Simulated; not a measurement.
# P6Na2, r2SCAN: a self-consistent calculation at fixed positions

Program: an electronic-structure code (development build), plane waves with its own PAW datasets. The cell is a known structure type with other elements put in, at an estimated volume. It was generated, and needn't be a real material.

## Input

Lengths are in Å, energies in eV and positions fractional. Keys for the starting density, mixing and convergence are left out.

```yaml
crystal:
  lattice:
    - [4.416399, 3.498937, 0.0]
    - [4.416399, -3.498937, 0.0]
    - [2.17419, 0.0, -5.012246]
  atoms:
    - { symbol: P, position: [0.0105, 0.0105, 0.6906] }
    - { symbol: P, position: [0.9895, 0.9895, 0.3094] }
    - { symbol: Na, position: [0.3382, 0.3382, 0.8523] }
    - { symbol: Na, position: [0.6618, 0.6618, 0.1477] }
    - { symbol: P, position: [0.3964, 0.8844, 0.6795] }
    - { symbol: P, position: [0.1156, 0.6036, 0.3205] }
    - { symbol: P, position: [0.6036, 0.1156, 0.3205] }
    - { symbol: P, position: [0.8844, 0.3964, 0.6795] }
kpoints:
  mp_grid: { grid: [4, 4, 4], shift: [0.0, 0.0, 0.5] }
magnetization:
  spin_polarized: false
scf:
  occupations: { method: cold, width: 0.0508 }
  lower_state_search: "off"
hamiltonian:
  pseudopotentials: { kind: paw }
  xc: r2scan
basis:
  ecutwfc: 500
```

## Result

- Free energy: -7533.7401 eV per cell, -941.7175 eV per atom (its zero depends on the PAW datasets)
- Energy extrapolated to zero smearing: -7533.7402 eV per cell
- Valence electrons: 48
- k-points at the start of the run: 20
- Spin: not polarised

Electrons near each atom are the smooth valence density's integral over a sphere (radii in Å: P 1.39, Na 1.40). The spheres may overlap, only waves up to 11 Å⁻¹ are summed, and the values aren't ionic charges.

| Atom | Electrons |
|---|---|
| P 1 | 5.06 |
| P 2 | 5.06 |
| Na 3 | 8.28 |
| Na 4 | 8.28 |
| P 5 | 4.77 |
| P 6 | 4.77 |
| P 7 | 4.77 |
| P 8 | 4.77 |

Long-wave Fourier components of the smooth valence density, as its integral over the cell times exp(-iG·r), in electrons:

| h k l | d, Å | Re | Im |
|---|---|---|---|
| 0 1 0 | 5.296 | -1.55 | 0.00 |
| 1 0 0 | 5.296 | -1.55 | 0.00 |
| 0 0 1 | 5.012 | 1.01 | 0.00 |
| 0 1 1 | 4.231 | 3.46 | 0.00 |
| 1 0 1 | 4.231 | 3.46 | 0.00 |
| 1 1 0 | 4.052 | -3.19 | 0.00 |
| 1 1 1 | 4.031 | -4.90 | 0.00 |
| 1 -1 0 | 3.499 | 9.37 | 0.00 |
| 0 1 -1 | 3.244 | -15.0 | 0.00 |
| 1 0 -1 | 3.244 | -15.0 | 0.00 |
| 1 -1 1 | 2.869 | 9.43 | 0.00 |
| 1 -1 -1 | 2.869 | 9.43 | 0.00 |
| 1 2 1 | 2.687 | 7.67 | 0.00 |
| 2 1 1 | 2.687 | 7.67 | 0.00 |

This state isn't known to be the ground state.
